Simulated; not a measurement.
# Ir4Si4Y2, BLYP: a self-consistent calculation at fixed positions

Program: an electronic-structure code (development build), plane waves with its own PAW datasets. The cell is a crystal's, with a point defect. It was generated, and needn't be a real material.

## Input

Lengths are in Å, energies in eV and positions fractional. Keys for the starting density, mixing and convergence are left out.

```yaml
crystal:
  lattice:
    - [3.948857, -0.026417, -0.027066]
    - [-0.026417, 3.961249, 0.008342]
    - [-0.064606, 0.019912, 9.45074]
  atoms:
    - { symbol: Ir, position: [0.74392, 0.254792, 0.001238] }
    - { symbol: Ir, position: [0.249258, 0.783975, 0.994916] }
    - { symbol: Ir, position: [0.230394, 0.259819, 0.627742] }
    - { symbol: Si, position: [0.768065, 0.782316, 0.384841] }
    - { symbol: "Y", position: [0.249697, 0.233431, 0.245403] }
    - { symbol: "Y", position: [0.743254, 0.771002, 0.750248] }
    - { symbol: Si, position: [0.75045, 0.243234, 0.49991] }
    - { symbol: Si, position: [0.217418, 0.744881, 0.505039] }
    - { symbol: Si, position: [0.285439, 0.293573, 0.88026] }
    - { symbol: Ir, position: [0.770684, 0.766689, 0.132178] }
kpoints:
  mp_grid: { grid: [5, 5, 2], shift: [0.5, 0.5, 0.0] }
magnetization:
  spin_polarized: false
scf:
  occupations: { method: cold, width: 0.1149 }
  lower_state_search: "off"
hamiltonian:
  pseudopotentials: { kind: paw }
  xc: blyp
basis:
  ecutwfc: 420
```

## Result

- Free energy: -58122.7703 eV per cell, -5812.2770 eV per atom (its zero depends on the PAW datasets)
- Energy extrapolated to zero smearing: -58122.7691 eV per cell
- Valence electrons: 106
- k-points at the start of the run: 26
- Spin: not polarised

Electrons near each atom are the smooth valence density's integral over a sphere (radii in Å: Ir 1.40, Si 1.40, Y 1.40). The spheres may overlap, only waves up to 11 Å⁻¹ are summed, and the values aren't ionic charges.

| Atom | Electrons |
|---|---|
| Ir 1 | 16.88 |
| Ir 2 | 16.84 |
| Ir 3 | 16.74 |
| Si 4 | 4.34 |
| Y 5 | 9.10 |
| Y 6 | 9.09 |
| Si 7 | 4.33 |
| Si 8 | 4.36 |
| Si 9 | 4.91 |
| Ir 10 | 16.99 |

Long-wave Fourier components of the smooth valence density, as its integral over the cell times exp(-iG·r), in electrons:

| h k l | d, Å | Re | Im |
|---|---|---|---|
| 0 0 1 | 9.450 | 24.9 | 0.29 |
| 0 0 2 | 4.725 | 14.9 | -22.1 |
| 0 1 0 | 3.961 | 4.34 | -0.35 |
| 1 0 0 | 3.948 | 2.65 | 0.00 |
| 1 0 -1 | 3.661 | -8.26 | 14.0 |
| 0 1 1 | 3.658 | 8.94 | 11.3 |
| 0 1 -1 | 3.648 | -3.27 | 14.8 |
| 1 0 1 | 3.626 | 5.76 | 12.4 |
| 0 0 3 | 3.150 | 17.0 | 1.60 |
| 1 0 -2 | 3.050 | -0.29 | 2.19 |
| 0 1 2 | 3.042 | -0.72 | -1.18 |
| 0 1 -2 | 3.029 | 1.75 | -0.44 |
| 1 0 2 | 3.010 | 0.20 | -3.22 |
| 1 -1 0 | 2.815 | 9.67 | -0.85 |

This state isn't known to be the ground state.
